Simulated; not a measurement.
# Bi2CO5YGe2Al2, r2SCAN: a self-consistent calculation at fixed positions

Program: an electronic-structure code (development build), plane waves with its own PAW datasets. The cell is a stack of two films. It was generated, and needn't be a real material.

## Input

Lengths are in Å, energies in eV and positions fractional. Keys for the starting density, mixing and convergence are left out.

```yaml
crystal:
  lattice:
    - [4.035343, -0.005538, -0.008805]
    - [0.956859, 6.918882, 0.016995]
    - [-0.017406, 0.022078, 7.942195]
  atoms:
    - { symbol: Bi, position: [0.197099, 0.756857, 0.384796] }
    - { symbol: Bi, position: [0.832572, 0.482694, 0.072204] }
    - { symbol: C, position: [0.508057, 0.129959, 0.230356] }
    - { symbol: O, position: [0.255336, 0.645698, 0.105451] }
    - { symbol: O, position: [0.799226, 0.569612, 0.336838] }
    - { symbol: O, position: [0.508502, 0.148336, 0.381198] }
    - { symbol: O, position: [0.464589, 0.228504, 0.113699] }
    - { symbol: O, position: [0.6086, 0.936184, 0.180518] }
    - { symbol: "Y", position: [0.279035, 0.471982, 0.723389] }
    - { symbol: Ge, position: [0.783968, 0.726561, 0.876069] }
    - { symbol: Ge, position: [0.775282, 0.217579, 0.570295] }
    - { symbol: Al, position: [0.78419, 0.118094, 0.879954] }
    - { symbol: Al, position: [0.784428, 0.828351, 0.566445] }
kpoints:
  mp_grid: { grid: [5, 3, 3], shift: [0.0, 0.5, 0.5] }
magnetization:
  spin_polarized: false
scf:
  occupations: { method: fermi_dirac }
  lower_state_search: "off"
hamiltonian:
  pseudopotentials: { kind: paw }
  xc: r2scan
basis:
  ecutwfc: 500
```

## Result

- Free energy: -41450.0220 eV per cell, -3188.4632 eV per atom (its zero depends on the PAW datasets)
- Energy extrapolated to zero smearing: -41449.9321 eV per cell
- Valence electrons: 109
- k-points at the start of the run: 23
- Spin: not polarised

Electrons near each atom are the smooth valence density's integral over a sphere (radii in Å: Bi 1.40, C 1.06, O 0.95, Y 1.40, Ge 1.40, Al 1.40). The spheres may overlap, only waves up to 11 Å⁻¹ are summed, and the values aren't ionic charges.

| Atom | Electrons |
|---|---|
| Bi 1 | 12.97 |
| Bi 2 | 13.04 |
| C 3 | 6.53 |
| O 4 | 5.60 |
| O 5 | 5.60 |
| O 6 | 6.14 |
| O 7 | 6.21 |
| O 8 | 5.77 |
| Y 9 | 8.92 |
| Ge 10 | 13.24 |
| Ge 11 | 13.04 |
| Al 12 | 1.83 |
| Al 13 | 2.40 |

Long-wave Fourier components of the smooth valence density, as its integral over the cell times exp(-iG·r), in electrons:

| h k l | d, Å | Re | Im |
|---|---|---|---|
| 0 0 1 | 7.942 | 2.00 | -12.9 |
| 0 1 0 | 6.920 | -14.9 | 7.16 |
| 0 1 1 | 5.232 | -8.95 | 4.18 |
| 0 1 -1 | 5.203 | -15.5 | 14.7 |
| 1 0 0 | 3.998 | -3.52 | 18.8 |
| 0 0 2 | 3.971 | 2.86 | -2.53 |
| 1 1 0 | 3.685 | -4.81 | 13.8 |
| 1 0 -1 | 3.578 | 4.79 | -1.98 |
| 1 0 1 | 3.564 | -6.45 | 15.1 |
| 0 2 0 | 3.460 | -15.5 | -15.3 |
| 0 1 2 | 3.453 | -26.3 | -0.99 |
| 0 1 -2 | 3.436 | 24.0 | -8.59 |
| 1 1 -1 | 3.345 | -20.3 | -7.26 |
| 1 1 1 | 3.341 | -23.3 | -2.69 |

This state isn't known to be the ground state.
